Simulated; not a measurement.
# Os4Tm2, a composed functional: a self-consistent calculation at fixed positions

Program: an electronic-structure code (development build), plane waves with its own PAW datasets. The cell is a known structure type with other elements put in, at an estimated volume. It was generated, and needn't be a real material.

## Input

Lengths are in Å, energies in eV and positions fractional. Keys for the starting density, mixing and convergence are left out.

```yaml
crystal:
  lattice:
    - [0.0, 3.692527, 3.692527]
    - [3.692527, 0.0, 3.692527]
    - [3.692527, 3.692527, 0.0]
  atoms:
    - { symbol: Os, position: [0.625, 0.625, 0.625] }
    - { symbol: Os, position: [0.125, 0.625, 0.625] }
    - { symbol: Os, position: [0.625, 0.625, 0.125] }
    - { symbol: Os, position: [0.625, 0.125, 0.625] }
    - { symbol: Tm, position: [0.0, 0.0, 0.0] }
    - { symbol: Tm, position: [0.25, 0.25, 0.25] }
kpoints:
  mp_grid: { grid: [4, 4, 4], shift: [0.0, 0.0, 0.0] }
magnetization:
  spin_polarized: false
scf:
  occupations: { method: fermi_dirac }
  lower_state_search: "off"
hamiltonian:
  pseudopotentials: { kind: paw }
  xc:
    exchange: { pbe: { weight: 1.0, kappa: 0.811, mu: 0.1115 } }
    correlation: pbe
basis:
  ecutwfc: 420
```

## Result

- Free energy: -70399.0003 eV per cell, -11733.1667 eV per atom (its zero depends on the PAW datasets)
- Energy extrapolated to zero smearing: -70398.6436 eV per cell
- Valence electrons: 110
- k-points at the start of the run: 8
- Spin: not polarised

Electrons near each atom are the smooth valence density's integral over a sphere (radii in Å: Os 1.40, Tm 1.40). The spheres may overlap, only waves up to 11 Å⁻¹ are summed, and the values aren't ionic charges.

| Atom | Electrons |
|---|---|
| Os 1 | 15.16 |
| Os 2 | 15.16 |
| Os 3 | 15.16 |
| Os 4 | 15.16 |
| Tm 5 | 21.06 |
| Tm 6 | 21.06 |

Long-wave Fourier components of the smooth valence density, as the integral over the cell of the density times exp(-iG·r), in electrons:

| h k l | d, Å | Re | Im |
|---|---|---|---|
| 0 0 1 | 4.264 | 1.80 | -1.80 |
| 0 1 0 | 4.264 | 1.80 | -1.80 |
| 1 0 0 | 4.264 | 1.80 | -1.80 |
| 1 1 1 | 4.264 | 1.80 | 1.80 |
| 0 1 -1 | 2.611 | 28.7 | 0.00 |
| 1 0 -1 | 2.611 | 28.7 | 0.00 |
| 1 1 2 | 2.611 | 28.7 | 0.00 |
| 1 -1 0 | 2.611 | 28.7 | 0.00 |
| 1 2 1 | 2.611 | 28.7 | 0.00 |
| 2 1 1 | 2.611 | 28.7 | 0.00 |
| 0 1 2 | 2.227 | 21.4 | 21.4 |
| 0 2 1 | 2.227 | 21.4 | 21.4 |
| 1 0 2 | 2.227 | 21.4 | 21.4 |
| 1 1 -1 | 2.227 | 21.4 | -21.4 |

This state isn't known to be the ground state. Spin polarisation was switched off, and a magnetic state may lie much lower.
